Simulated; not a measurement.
# O8S2Li2K2, a composed functional: a self-consistent calculation at fixed positions

Program: an electronic-structure code (development build), plane waves with its own PAW datasets. The cell matches entry 1521953 of the Crystallography Open Database, at 1.022 times its volume per atom.

## Input

Lengths are in Å, energies in eV and positions fractional. Keys for the starting density, mixing and convergence are left out.

```yaml
crystal:
  lattice:
    - [5.180008, 0.0, 0.0]
    - [-2.590004, 4.486019, 0.0]
    - [0.0, 0.0, 8.69765]
  atoms:
    - { symbol: O, position: [0.5979, 0.9425, 0.9538] }
    - { symbol: O, position: [0.6554, 0.5979, 0.4538] }
    - { symbol: O, position: [0.0575, 0.6554, 0.9538] }
    - { symbol: O, position: [0.4021, 0.0575, 0.4538] }
    - { symbol: O, position: [0.3446, 0.4021, 0.9538] }
    - { symbol: O, position: [0.9425, 0.3446, 0.4538] }
    - { symbol: S, position: [0.3333, 0.6667, 0.9007] }
    - { symbol: S, position: [0.6666, 0.3333, 0.4007] }
    - { symbol: Li, position: [0.3333, 0.6667, 0.5134] }
    - { symbol: Li, position: [0.6666, 0.3333, 0.0134] }
    - { symbol: K, position: [0.0, 0.0, 0.1938] }
    - { symbol: K, position: [0.0, 0.0, 0.6938] }
    - { symbol: O, position: [0.3333, 0.6667, 0.731] }
    - { symbol: O, position: [0.6666, 0.3333, 0.231] }
kpoints:
  mp_grid: { grid: [4, 4, 2], shift: [0.0, 0.0, 0.0] }
magnetization:
  spin_polarized: false
scf:
  occupations: { method: fermi_dirac }
  lower_state_search: "off"
hamiltonian:
  pseudopotentials: { kind: paw }
  xc: { exchange: r2scan, correlation: pbesol }
basis:
  ecutwfc: 500
```

## Result

- Free energy: -9886.9265 eV per cell, -706.2090 eV per atom (its zero depends on the PAW datasets)
- Energy extrapolated to zero smearing: -9886.9265 eV per cell
- Valence electrons: 84
- k-points at the start of the run: 20
- Spin: not polarised

Electrons near each atom are the smooth valence density's integral over a sphere (radii in Å: O 0.95, S 1.32, Li 1.40, K 1.40). The spheres may overlap, only waves up to 11 Å⁻¹ are summed, and the values aren't ionic charges.

| Atom | Electrons |
|---|---|
| O 1 | 6.01 |
| O 2 | 6.01 |
| O 3 | 6.01 |
| O 4 | 6.01 |
| O 5 | 6.01 |
| O 6 | 6.01 |
| S 7 | 10.23 |
| S 8 | 10.23 |
| Li 9 | 3.67 |
| Li 10 | 3.67 |
| K 11 | 7.82 |
| K 12 | 7.82 |
| O 13 | 6.02 |
| O 14 | 6.02 |

Long-wave Fourier components of the smooth valence density, as its integral over the cell times exp(-iG·r), in electrons:

| h k l | d, Å | Re | Im |
|---|---|---|---|
| 0 1 0 | 4.486 | -2.74 | 0.00 |
| 1 0 0 | 4.486 | -2.75 | 0.00 |
| 1 -1 0 | 4.486 | -2.75 | 0.00 |
| 0 0 2 | 4.349 | 13.2 | 12.6 |
| 0 1 1 | 3.987 | -14.4 | 5.83 |
| 0 1 -1 | 3.987 | 14.4 | 5.83 |
| 1 0 1 | 3.987 | 14.4 | -5.83 |
| 1 0 -1 | 3.987 | -14.4 | -5.84 |
| 1 -1 1 | 3.987 | -14.4 | 5.83 |
| 1 -1 -1 | 3.987 | 14.4 | 5.84 |
| 0 1 2 | 3.123 | -9.46 | -9.80 |
| 0 1 -2 | 3.123 | -9.46 | 9.80 |
| 1 0 2 | 3.123 | -9.46 | -9.80 |
| 1 0 -2 | 3.123 | -9.46 | 9.80 |

This state isn't known to be the ground state.
